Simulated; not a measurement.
# Mg8F23K8, r2SCAN: a self-consistent calculation at fixed positions

Program: an electronic-structure code (development build), plane waves with its own PAW datasets. The cell is a crystal's, with a point defect. It was generated, and needn't be a real material.

## Input

Lengths are in Å, energies in eV and positions fractional. Keys for the starting density, mixing and convergence are left out.

```yaml
crystal:
  lattice:
    - [7.98349557, 0.0, 0.0]
    - [0.0, 7.98349557, 0.0]
    - [0.0, 0.0, 7.98349557]
  atoms:
    - { symbol: Mg, position: [0.0, 0.0, 0.0] }
    - { symbol: Mg, position: [0.0, 0.0, 0.5] }
    - { symbol: Mg, position: [0.0, 0.5, 0.0] }
    - { symbol: Mg, position: [0.0, 0.5, 0.5] }
    - { symbol: Mg, position: [0.5, 0.0, 0.0] }
    - { symbol: Mg, position: [0.5, 0.0, 0.5] }
    - { symbol: Mg, position: [0.5, 0.5, 0.0], spin: 0.5 }
    - { symbol: Mg, position: [0.5, 0.5, 0.5], spin: 0.5 }
    - { symbol: F, position: [0.25, 0.0, 0.0] }
    - { symbol: F, position: [0.25, 0.0, 0.5] }
    - { symbol: F, position: [0.25, 0.5, 0.0] }
    - { symbol: F, position: [0.25, 0.5, 0.5] }
    - { symbol: F, position: [0.75, 0.0, 0.0] }
    - { symbol: F, position: [0.75, 0.0, 0.5] }
    - { symbol: F, position: [0.75, 0.5, 0.0] }
    - { symbol: F, position: [0.75, 0.5, 0.5] }
    - { symbol: F, position: [0.0, 0.25, 0.0] }
    - { symbol: F, position: [0.0, 0.25, 0.5] }
    - { symbol: F, position: [0.0, 0.75, 0.0] }
    - { symbol: F, position: [0.0, 0.75, 0.5] }
    - { symbol: F, position: [0.5, 0.25, 0.0] }
    - { symbol: F, position: [0.5, 0.25, 0.5] }
    - { symbol: F, position: [0.5, 0.75, 0.0] }
    - { symbol: F, position: [0.5, 0.75, 0.5] }
    - { symbol: F, position: [0.0, 0.0, 0.25] }
    - { symbol: F, position: [0.0, 0.0, 0.75] }
    - { symbol: F, position: [0.0, 0.5, 0.25] }
    - { symbol: F, position: [0.0, 0.5, 0.75] }
    - { symbol: F, position: [0.5, 0.0, 0.25] }
    - { symbol: F, position: [0.5, 0.0, 0.75] }
    - { symbol: F, position: [0.5, 0.5, 0.25] }
    - { symbol: K, position: [0.25, 0.25, 0.25] }
    - { symbol: K, position: [0.25, 0.25, 0.75] }
    - { symbol: K, position: [0.25, 0.75, 0.25] }
    - { symbol: K, position: [0.25, 0.75, 0.75] }
    - { symbol: K, position: [0.75, 0.25, 0.25] }
    - { symbol: K, position: [0.75, 0.25, 0.75] }
    - { symbol: K, position: [0.75, 0.75, 0.25] }
    - { symbol: K, position: [0.75, 0.75, 0.75] }
kpoints:
  mp_grid: { grid: [3, 3, 3], shift: [0.5, 0.5, 0.5] }
magnetization:
  spin_polarized: true
scf:
  occupations: { method: fermi_dirac }
hamiltonian:
  pseudopotentials: { kind: paw }
  xc: r2scan
basis:
  ecutwfc: 500
```

## Result

- Free energy: -46444.6030 eV per cell, -1190.8873 eV per atom (its zero depends on the PAW datasets)
- Energy extrapolated to zero smearing: -46444.6029 eV per cell
- Valence electrons: 313
- k-points at the start of the run: 6
- Spin: collinear

Electrons near each atom are the smooth valence density's integral over a sphere (radii in Å: Mg 1.40, F 0.96, K 1.40). The spheres may overlap, only waves up to 11 Å⁻¹ are summed, and the values aren't ionic charges. The spin moments are the program's own, from other spheres that don't overlap.

| Atom | Electrons | Spin moment, μB |
|---|---|---|
| Mg 1 | 9.83 | 0.00 |
| Mg 2 | 9.83 | 0.00 |
| Mg 3 | 9.83 | 0.00 |
| Mg 4 | 9.83 | 0.00 |
| Mg 5 | 9.83 | 0.00 |
| Mg 6 | 9.83 | 0.00 |
| Mg 7 | 9.64 | -0.02 |
| Mg 8 | 9.64 | -0.02 |
| F 9 | 6.78 | 0.00 |
| F 10 | 6.78 | 0.00 |
| F 11 | 6.78 | -0.01 |
| F 12 | 6.78 | -0.01 |
| F 13 | 6.78 | 0.00 |
| F 14 | 6.78 | 0.00 |
| F 15 | 6.78 | -0.01 |
| F 16 | 6.78 | -0.01 |
| F 17 | 6.78 | 0.00 |
| F 18 | 6.78 | 0.00 |
| F 19 | 6.78 | 0.00 |
| F 20 | 6.78 | 0.00 |
| F 21 | 6.78 | -0.01 |
| F 22 | 6.78 | -0.01 |
| F 23 | 6.78 | -0.01 |
| F 24 | 6.78 | -0.01 |
| F 25 | 6.78 | 0.00 |
| F 26 | 6.78 | 0.00 |
| F 27 | 6.78 | 0.00 |
| F 28 | 6.79 | 0.00 |
| F 29 | 6.78 | 0.00 |
| F 30 | 6.79 | 0.00 |
| F 31 | 6.79 | 0.00 |
| K 32 | 7.86 | 0.00 |
| K 33 | 7.86 | -0.01 |
| K 34 | 7.86 | 0.00 |
| K 35 | 7.86 | -0.01 |
| K 36 | 7.86 | 0.00 |
| K 37 | 7.86 | -0.01 |
| K 38 | 7.86 | 0.00 |
| K 39 | 7.86 | -0.01 |

Long-wave Fourier components of the smooth valence density, as its integral over the cell times exp(-iG·r), in electrons:

| h k l | d, Å | Re | Im |
|---|---|---|---|
| 0 0 1 | 7.984 | 0.00 | -6.74 |
| 0 1 0 | 7.984 | 6.77 | 0.00 |
| 1 0 0 | 7.984 | 6.77 | 0.00 |
| 0 1 1 | 5.645 | 0.00 | 6.52 |
| 0 1 -1 | 5.645 | 0.00 | -6.52 |
| 1 0 1 | 5.645 | 0.00 | 6.52 |
| 1 0 -1 | 5.645 | 0.00 | -6.52 |
| 1 1 0 | 5.645 | -6.53 | 0.00 |
| 1 -1 0 | 5.645 | -6.53 | 0.00 |
| 1 1 1 | 4.609 | 0.00 | -6.30 |
| 1 1 -1 | 4.609 | 0.00 | 6.30 |
| 1 -1 1 | 4.609 | 0.00 | -6.30 |
| 1 -1 -1 | 4.609 | 0.00 | 6.30 |
| 0 0 2 | 3.992 | 68.7 | 0.00 |

This state isn't known to be the ground state.
